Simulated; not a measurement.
# InCs2Cl6, PBE: a self-consistent calculation at fixed positions

Program: an electronic-structure code (development build), plane waves with its own PAW datasets. The cell is a known structure type with other elements put in, then strained and with its atoms displaced. It was generated, and needn't be a real material.

## Input

Lengths are in Å, energies in eV and positions fractional. Keys for the starting density, mixing and convergence are left out.

```yaml
crystal:
  lattice:
    - [-0.018712, 5.239597, 5.182707]
    - [5.181645, -0.014869, 5.178864]
    - [5.172381, 5.22649, -0.005605]
  atoms:
    - { symbol: In, position: [0.988398, 0.000176, 0.014095] }
    - { symbol: Cs, position: [0.25178, 0.249766, 0.249164] }
    - { symbol: Cs, position: [0.742497, 0.74953, 0.749864] }
    - { symbol: Cl, position: [0.749621, 0.243296, 0.240917] }
    - { symbol: Cl, position: [0.23655, 0.747735, 0.249875] }
    - { symbol: Cl, position: [0.236173, 0.761405, 0.765121] }
    - { symbol: Cl, position: [0.771866, 0.240786, 0.757358] }
    - { symbol: Cl, position: [0.229361, 0.243302, 0.774545] }
    - { symbol: Cl, position: [0.766129, 0.768705, 0.227294] }
kpoints:
  mp_grid: { grid: [3, 3, 3], shift: [0.5, 0.0, 0.0] }
magnetization:
  spin_polarized: false
scf:
  occupations: { method: fermi_dirac }
  lower_state_search: "off"
hamiltonian:
  pseudopotentials: { kind: paw }
  xc: pbe
basis:
  ecutwfc: 420
```

## Result

- Free energy: -23428.5401 eV per cell, -2603.1711 eV per atom (its zero depends on the PAW datasets)
- Energy extrapolated to zero smearing: -23428.3991 eV per cell
- Valence electrons: 73
- k-points at the start of the run: 14
- Spin: not polarised

Electrons near each atom are the smooth valence density's integral over a sphere (radii in Å: In 1.40, Cs 1.40, Cl 1.28). The spheres may overlap, only waves up to 11 Å⁻¹ are summed, and the values aren't ionic charges.

| Atom | Electrons |
|---|---|
| In 1 | 11.55 |
| Cs 2 | 6.68 |
| Cs 3 | 6.68 |
| Cl 4 | 6.19 |
| Cl 5 | 6.16 |
| Cl 6 | 6.15 |
| Cl 7 | 6.18 |
| Cl 8 | 6.16 |
| Cl 9 | 6.22 |

Long-wave Fourier components of the smooth valence density, as its integral over the cell times exp(-iG·r), in electrons:

| h k l | d, Å | Re | Im |
|---|---|---|---|
| 1 0 0 | 6.022 | 13.7 | 0.79 |
| 0 1 0 | 6.016 | 12.8 | -0.05 |
| 0 0 1 | 6.002 | 13.8 | -0.99 |
| 1 1 1 | 5.993 | 14.2 | -0.20 |
| 1 0 1 | 5.240 | 9.77 | 0.52 |
| 0 1 1 | 5.186 | 9.70 | -0.95 |
| 1 1 0 | 5.184 | 9.83 | 1.21 |
| 1 -1 0 | 3.696 | 8.29 | 1.27 |
| 0 1 -1 | 3.686 | 8.39 | 0.55 |
| 2 1 1 | 3.685 | 8.46 | 1.82 |
| 1 1 2 | 3.676 | 8.25 | -0.62 |
| 1 0 -1 | 3.670 | 8.39 | 0.77 |
| 1 2 1 | 3.663 | 8.26 | 0.89 |
| 2 0 1 | 3.159 | 7.00 | 0.65 |

This state isn't known to be the ground state.
